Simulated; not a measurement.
# Ru4Se8, PBE: a self-consistent calculation at fixed positions

Program: an electronic-structure code (development build), plane waves with its own PAW datasets. The cell is strained, with displaced atoms. It was generated, and needn't be a real material.

## Input

Lengths are in Å, energies in eV and positions fractional. Keys for the starting density, mixing and convergence are left out.

```yaml
crystal:
  lattice:
    - [6.109751, 0.00729, -0.012207]
    - [0.00729, 6.110586, 0.005937]
    - [-0.012207, 0.005937, 6.10967]
  atoms:
    - { symbol: Ru, position: [0.998834, 0.013064, 0.986184] }
    - { symbol: Ru, position: [0.54318, 0.954903, 0.529545] }
    - { symbol: Ru, position: [0.487964, 0.519364, 0.024428] }
    - { symbol: Ru, position: [0.028121, 0.457562, 0.54034] }
    - { symbol: Se, position: [0.373923, 0.421872, 0.36695] }
    - { symbol: Se, position: [0.168224, 0.653189, 0.849065] }
    - { symbol: Se, position: [0.868336, 0.137036, 0.593925] }
    - { symbol: Se, position: [0.634155, 0.859962, 0.106895] }
    - { symbol: Se, position: [0.62264, 0.598444, 0.656544] }
    - { symbol: Se, position: [0.923677, 0.326201, 0.157776] }
    - { symbol: Se, position: [0.08357, 0.871536, 0.416484] }
    - { symbol: Se, position: [0.408346, 0.138585, 0.870971] }
kpoints:
  mp_grid: { grid: [3, 3, 3], shift: [0.0, 0.0, 0.0] }
magnetization:
  spin_polarized: false
scf:
  occupations: { method: fermi_dirac }
  lower_state_search: "off"
hamiltonian:
  pseudopotentials: { kind: paw }
  xc: pbe
basis:
  ecutwfc: 420
```

## Result

- Free energy: -67266.7672 eV per cell, -5605.5639 eV per atom (its zero depends on the PAW datasets)
- Energy extrapolated to zero smearing: -67266.6793 eV per cell
- Valence electrons: 192
- k-points at the start of the run: 14
- Spin: not polarised

Electrons near each atom are the smooth valence density's integral over a sphere (radii in Å: Ru 1.40, Se 1.40). The spheres may overlap, only waves up to 11 Å⁻¹ are summed, and the values aren't ionic charges.

| Atom | Electrons |
|---|---|
| Ru 1 | 15.23 |
| Ru 2 | 15.18 |
| Ru 3 | 15.50 |
| Ru 4 | 15.49 |
| Se 5 | 15.24 |
| Se 6 | 15.21 |
| Se 7 | 15.54 |
| Se 8 | 15.15 |
| Se 9 | 15.20 |
| Se 10 | 15.18 |
| Se 11 | 15.01 |
| Se 12 | 15.02 |

Long-wave Fourier components of the smooth valence density, as its integral over the cell times exp(-iG·r), in electrons:

| h k l | d, Å | Re | Im |
|---|---|---|---|
| 0 1 0 | 6.111 | -1.50 | 0.95 |
| 1 0 0 | 6.110 | 0.32 | 0.47 |
| 0 0 1 | 6.110 | -4.00 | 8.34 |
| 1 0 -1 | 4.329 | -12.1 | 1.18 |
| 1 1 0 | 4.326 | 11.6 | 2.09 |
| 0 1 1 | 4.325 | -1.65 | 3.03 |
| 0 1 -1 | 4.316 | 8.38 | -0.86 |
| 1 -1 0 | 4.315 | 6.30 | 26.1 |
| 1 0 1 | 4.312 | -7.65 | -8.57 |
| 1 1 -1 | 3.533 | 7.04 | -0.10 |
| 1 -1 -1 | 3.532 | 2.72 | 6.59 |
| 1 1 1 | 3.528 | 4.84 | -4.27 |
| 1 -1 1 | 3.518 | 23.3 | -12.1 |
| 0 2 0 | 3.055 | 29.5 | 3.82 |

This state isn't known to be the ground state.
